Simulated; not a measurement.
# Tb4Se3N2, PBEsol: a self-consistent calculation at fixed positions

Program: an electronic-structure code (development build), plane waves with its own PAW datasets. The cell is a slab in vacuum. It was generated, and needn't be a real material.

## Input

Lengths are in Å, energies in eV and positions fractional. Keys for the starting density, mixing and convergence are left out.

```yaml
crystal:
  lattice:
    - [6.837446, 0.0, 0.0]
    - [-0.655076, 7.893943, 0.0]
    - [0.0, 0.0, 20.01507661]
  atoms:
    - { symbol: Tb, position: [0.780005, 0.696584, 0.53080207] }
    - { symbol: Tb, position: [0.08486, 0.426303, 0.47950612] }
    - { symbol: Se, position: [0.928224, 0.053183, 0.48751881] }
    - { symbol: "N", position: [0.828301, 0.444662, 0.54347328] }
    - { symbol: "N", position: [0.014731, 0.66349, 0.44702431] }
    - { symbol: Se, position: [0.426008, 0.88132, 0.57532014] }
    - { symbol: Se, position: [0.450092, 0.23142, 0.42467986] }
    - { symbol: Tb, position: [0.603315, 0.238267, 0.54364211] }
    - { symbol: Tb, position: [0.239007, 0.863728, 0.45747617] }
kpoints:
  mp_grid: { grid: [3, 3, 1], shift: [0.5, 0.5, 0.0] }
magnetization:
  spin_polarized: false
scf:
  occupations: { method: fermi_dirac }
  lower_state_search: "off"
hamiltonian:
  pseudopotentials: { kind: paw }
  xc: pbesol
efield:
  axis: 3
  dipole_correction: true
basis:
  ecutwfc: 420
```

## Result

- Free energy: -56366.5927 eV per cell, -6262.9547 eV per atom (its zero depends on the PAW datasets)
- Energy extrapolated to zero smearing: -56365.0333 eV per cell
- Valence electrons: 134
- k-points at the start of the run: 5
- Spin: not polarised

Electrons near each atom are the smooth valence density's integral over a sphere (radii in Å: Tb 1.40, Se 1.40, N 1.02). The spheres may overlap, only waves up to 11 Å⁻¹ are summed, and the values aren't ionic charges.

| Atom | Electrons |
|---|---|
| Tb 1 | 17.03 |
| Tb 2 | 17.08 |
| Se 3 | 14.99 |
| N 4 | 4.87 |
| N 5 | 4.81 |
| Se 6 | 15.00 |
| Se 7 | 14.97 |
| Tb 8 | 17.00 |
| Tb 9 | 17.02 |

Long-wave Fourier components of the smooth valence density, as its integral over the cell times exp(-iG·r), in electrons:

| h k l | d, Å | Re | Im |
|---|---|---|---|
| 0 0 1 | 20.015 | -127 | -0.25 |
| 0 0 2 | 10.008 | 106 | 0.53 |
| 0 1 0 | 7.894 | 11.7 | -2.85 |
| 0 1 1 | 7.343 | -16.5 | 3.60 |
| 0 1 -1 | 7.343 | -3.93 | 1.45 |
| 1 0 0 | 6.814 | -1.44 | 0.49 |
| 0 0 3 | 6.672 | -77.3 | -0.86 |
| 1 0 1 | 6.450 | -12.4 | -8.21 |
| 1 0 -1 | 6.450 | 9.53 | 5.15 |
| 0 1 2 | 6.198 | 16.6 | -3.02 |
| 0 1 -2 | 6.198 | -3.96 | -0.34 |
| 1 0 2 | 5.632 | 29.8 | 16.9 |
| 1 0 -2 | 5.632 | -11.7 | -8.34 |
| 1 -1 0 | 5.383 | -23.7 | -24.5 |

This state isn't known to be the ground state.
